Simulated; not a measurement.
# Bi4C2, PBE: a self-consistent calculation at fixed positions

Program: an electronic-structure code (development build), plane waves with its own PAW datasets. The cell is a known structure type with other elements put in, at an estimated volume. It was generated, and needn't be a real material.

## Input

Lengths are in Å, energies in eV and positions fractional. Keys for the starting density, mixing and convergence are left out.

```yaml
crystal:
  lattice:
    - [1.81171, 3.137968, 0.0]
    - [-1.81171, 3.137968, 0.0]
    - [0.0, -2.091979, 12.99869]
  atoms:
    - { symbol: Bi, position: [0.29, 0.29, 0.87] }
    - { symbol: Bi, position: [0.71, 0.71, 0.13] }
    - { symbol: Bi, position: [0.123, 0.123, 0.369] }
    - { symbol: Bi, position: [0.877, 0.877, 0.631] }
    - { symbol: C, position: [0.417, 0.417, 0.251] }
    - { symbol: C, position: [0.583, 0.583, 0.749] }
kpoints:
  mp_grid: { grid: [6, 6, 2], shift: [0.0, 0.0, 0.0] }
magnetization:
  spin_polarized: false
scf:
  occupations: { method: methfessel_paxton, width: 0.2072 }
  lower_state_search: "off"
hamiltonian:
  pseudopotentials: { kind: paw }
  xc: pbe
basis:
  ecutwfc: 420
```

## Result

- Free energy: -50080.9849 eV per cell, -8346.8308 eV per atom (its zero depends on the PAW datasets)
- Energy extrapolated to zero smearing: -50080.9854 eV per cell
- Valence electrons: 68
- k-points at the start of the run: 26
- Spin: not polarised

Electrons near each atom are the smooth valence density's integral over a sphere (radii in Å: Bi 1.40, C 1.06). The spheres may overlap, only waves up to 11 Å⁻¹ are summed, and the values aren't ionic charges.

| Atom | Electrons |
|---|---|
| Bi 1 | 12.69 |
| Bi 2 | 12.69 |
| Bi 3 | 12.70 |
| Bi 4 | 12.70 |
| C 5 | 3.41 |
| C 6 | 3.41 |

Long-wave Fourier components of the smooth valence density, as its integral over the cell times exp(-iG·r), in electrons:

| h k l | d, Å | Re | Im |
|---|---|---|---|
| 0 0 1 | 12.999 | 0.08 | 0.00 |
| 0 0 2 | 6.499 | -10.7 | 0.00 |
| 0 0 3 | 4.333 | 0.37 | 0.00 |
| 0 0 4 | 3.250 | -28.6 | 0.00 |
| 0 1 0 | 3.128 | 3.42 | 0.00 |
| 1 0 0 | 3.128 | 3.42 | 0.00 |
| 1 1 -1 | 3.128 | 3.41 | 0.00 |
| 0 1 -1 | 3.098 | -11.4 | 0.00 |
| 1 1 0 | 3.098 | -11.4 | 0.00 |
| 1 0 -1 | 3.098 | -11.4 | 0.00 |
| 0 1 1 | 2.987 | -9.54 | 0.00 |
| 1 1 -2 | 2.987 | -9.54 | 0.00 |
| 1 0 1 | 2.987 | -9.54 | 0.00 |
| 1 1 1 | 2.911 | -21.9 | 0.00 |

This state isn't known to be the ground state.
